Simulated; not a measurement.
# Pb2Se2, PBE: a self-consistent calculation at fixed positions

Program: an electronic-structure code (development build), plane waves with its own PAW datasets. The cell is strained, with displaced atoms. It was generated, and needn't be a real material.

## Input

Lengths are in Å, energies in eV and positions fractional. Keys for the starting density, mixing and convergence are left out.

```yaml
crystal:
  lattice:
    - [-3.08103, 0.048543, 2.92447]
    - [3.158708, 0.069324, 3.002148]
    - [0.020781, 5.933837, 0.117866]
  atoms:
    - { symbol: Pb, position: [0.943036, 0.015476, 0.027258] }
    - { symbol: Pb, position: [0.468893, 0.493879, 0.541294] }
    - { symbol: Se, position: [0.025107, 0.030798, 0.499589] }
    - { symbol: Se, position: [0.438434, 0.512252, 0.965329] }
kpoints:
  mp_grid: { grid: [4, 4, 3], shift: [0.5, 0.5, 0.0] }
magnetization:
  spin_polarized: false
scf:
  occupations: { method: fermi_dirac }
  lower_state_search: "off"
hamiltonian:
  pseudopotentials: { kind: paw }
  xc: pbe
basis:
  ecutwfc: 420
```

## Result

- Free energy: -34752.4879 eV per cell, -8688.1220 eV per atom (its zero depends on the PAW datasets)
- Energy extrapolated to zero smearing: -34752.4873 eV per cell
- Valence electrons: 60
- k-points at the start of the run: 24
- Spin: not polarised

Electrons near each atom are the smooth valence density's integral over a sphere (radii in Å: Pb 1.40, Se 1.40). The spheres may overlap, only waves up to 11 Å⁻¹ are summed, and the values aren't ionic charges.

| Atom | Electrons |
|---|---|
| Pb 1 | 11.90 |
| Pb 2 | 12.06 |
| Se 3 | 15.04 |
| Se 4 | 15.10 |

Long-wave Fourier components of the smooth valence density, as its integral over the cell times exp(-iG·r), in electrons:

| h k l | d, Å | Re | Im |
|---|---|---|---|
| 0 0 1 | 5.930 | -0.19 | 4.05 |
| 0 1 0 | 4.350 | -0.28 | -2.85 |
| 1 0 0 | 4.241 | 0.33 | -5.41 |
| 0 1 1 | 3.565 | -6.90 | -3.60 |
| 1 0 1 | 3.490 | -4.63 | -3.89 |
| 0 1 -1 | 3.453 | -6.39 | 8.83 |
| 1 0 -1 | 3.411 | -8.42 | 7.78 |
| 1 -1 0 | 3.119 | 35.9 | 10.0 |
| 0 0 2 | 2.965 | 34.0 | -1.37 |
| 1 1 0 | 2.961 | 34.8 | 3.14 |
| 1 -1 -1 | 2.767 | -1.02 | 3.43 |
| 1 -1 1 | 2.754 | -2.55 | 8.67 |
| 1 1 1 | 2.692 | -0.82 | 9.33 |
| 1 1 -1 | 2.608 | 0.75 | 4.04 |

This state isn't known to be the ground state.
